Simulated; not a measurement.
# Tm2H4, r2SCAN: a self-consistent calculation at fixed positions

Program: an electronic-structure code (development build), plane waves with its own PAW datasets. The cell is a slab in vacuum. It was generated, and needn't be a real material.

## Input

Lengths are in Å, energies in eV and positions fractional. Keys for the starting density, mixing and convergence are left out.

```yaml
crystal:
  lattice:
    - [3.469946, 0.0, 0.0]
    - [1.791381, -3.088532, 0.0]
    - [0.0, 0.0, 18.590971]
  atoms:
    - { symbol: Tm, position: [0.337802, 0.228485, 0.129913] }
    - { symbol: Tm, position: [0.827847, 0.610785, 0.292358] }
    - { symbol: H, position: [0.289661, 0.284284, 0.02019] }
    - { symbol: H, position: [0.715129, 0.476741, 0.175794] }
    - { symbol: H, position: [0.965297, 0.945252, 0.0829] }
    - { symbol: H, position: [0.350141, 0.250474, 0.243654] }
kpoints:
  mp_grid: { grid: [6, 6, 1], shift: [0.0, 0.5, 0.0] }
magnetization:
  spin_polarized: false
scf:
  occupations: { method: fermi_dirac, width: 0.0209 }
  lower_state_search: standard
hamiltonian:
  pseudopotentials: { kind: paw }
  xc: r2scan
basis:
  ecutwfc: 500
```

## Result

- Free energy: -25906.9268 eV per cell, -4317.8211 eV per atom (its zero depends on the PAW datasets)
- Energy extrapolated to zero smearing: -25906.9069 eV per cell
- Valence electrons: 50
- k-points at the start of the run: 18
- Spin: not polarised

Electrons near each atom are the smooth valence density's integral over a sphere (radii in Å: Tm 1.40, H 0.66). The spheres may overlap, only waves up to 11 Å⁻¹ are summed, and the values aren't ionic charges.

| Atom | Electrons |
|---|---|
| Tm 1 | 20.96 |
| Tm 2 | 20.95 |
| H 3 | 0.56 |
| H 4 | 0.72 |
| H 5 | 0.66 |
| H 6 | 0.75 |

Long-wave Fourier components of the smooth valence density, as its integral over the cell times exp(-iG·r), in electrons:

| h k l | d, Å | Re | Im |
|---|---|---|---|
| 0 0 1 | 18.591 | 12.0 | -40.8 |
| 0 0 2 | 9.296 | -20.2 | -12.6 |
| 0 0 3 | 6.197 | -1.23 | 1.16 |
| 0 0 4 | 4.648 | -8.55 | -14.5 |
| 0 0 5 | 3.718 | -26.7 | 8.78 |
| 0 0 6 | 3.099 | 3.17 | 31.0 |
| 0 1 0 | 3.088 | -10.3 | -7.02 |
| 1 1 0 | 3.049 | -29.6 | 0.94 |
| 0 1 1 | 3.047 | 2.27 | -3.50 |
| 0 1 -1 | 3.047 | 7.37 | -24.6 |
| 1 1 1 | 3.009 | -7.04 | 31.1 |
| 1 1 -1 | 3.009 | -5.01 | -18.5 |
| 1 0 0 | 3.002 | -0.86 | 0.06 |
| 1 0 1 | 2.963 | -3.49 | -13.9 |

This state isn't known to be the ground state.
